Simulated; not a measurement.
# Zr2Se2Ge2, a composed functional: a self-consistent calculation at fixed positions

Program: an electronic-structure code (development build), plane waves with its own PAW datasets. The cell matches entry 1527644 of the Crystallography Open Database, at 0.982 times its volume per atom.

## Input

Lengths are in Å, energies in eV and positions fractional. Keys for the starting density, mixing and convergence are left out.

```yaml
crystal:
  lattice:
    - [3.68306, 0.0, 0.0]
    - [0.0, 3.68306, 0.0]
    - [0.0, 0.0, 8.219803]
  atoms:
    - { symbol: Zr, position: [0.0, 0.5, 0.263] }
    - { symbol: Zr, position: [0.5, 0.0, 0.737] }
    - { symbol: Se, position: [0.0, 0.5, 0.62] }
    - { symbol: Se, position: [0.5, 0.0, 0.38] }
    - { symbol: Ge, position: [0.0, 0.0, 0.0] }
    - { symbol: Ge, position: [0.5, 0.5, 0.0] }
kpoints:
  mp_grid: { grid: [5, 5, 3], shift: [0.5, 0.5, 0.5] }
magnetization:
  spin_polarized: false
scf:
  occupations: { method: fermi_dirac }
  lower_state_search: "off"
hamiltonian:
  pseudopotentials: { kind: paw }
  xc:
    exchange: { pbe: { weight: 1.0, kappa: 0.461, mu: 0.2508 } }
    correlation: { pbe: { weight: 1.0, beta: 0.0778 } }
basis:
  ecutwfc: 420
```

## Result

- Free energy: -27922.9445 eV per cell, -4653.8241 eV per atom (its zero depends on the PAW datasets)
- Energy extrapolated to zero smearing: -27922.9131 eV per cell
- Valence electrons: 84
- k-points at the start of the run: 12
- Spin: not polarised

Electrons near each atom are the smooth valence density's integral over a sphere (radii in Å: Zr 1.40, Se 1.40, Ge 1.40). The spheres may overlap, only waves up to 11 Å⁻¹ are summed, and the values aren't ionic charges.

| Atom | Electrons |
|---|---|
| Zr 1 | 10.03 |
| Zr 2 | 10.03 |
| Se 3 | 15.19 |
| Se 4 | 15.19 |
| Ge 5 | 13.26 |
| Ge 6 | 13.26 |

Long-wave Fourier components of the smooth valence density, as its integral over the cell times exp(-iG·r), in electrons:

| h k l | d, Å | Re | Im |
|---|---|---|---|
| 0 0 1 | 8.220 | 2.67 | 0.00 |
| 0 0 2 | 4.110 | 8.44 | 0.00 |
| 0 1 1 | 3.361 | 0.00 | -2.67 |
| 0 1 -1 | 3.361 | 0.00 | 2.67 |
| 1 0 1 | 3.361 | 0.00 | 2.67 |
| 1 0 -1 | 3.361 | 0.00 | -2.67 |
| 0 1 2 | 2.743 | 0.00 | 18.8 |
| 0 1 -2 | 2.743 | 0.00 | -18.8 |
| 1 0 2 | 2.743 | 0.00 | -18.8 |
| 1 0 -2 | 2.743 | 0.00 | 18.8 |
| 0 0 3 | 2.740 | 33.7 | 0.00 |
| 1 1 0 | 2.604 | -11.8 | 0.00 |
| 1 -1 0 | 2.604 | -11.8 | 0.00 |
| 1 1 1 | 2.483 | 31.8 | 0.00 |

This state isn't known to be the ground state.
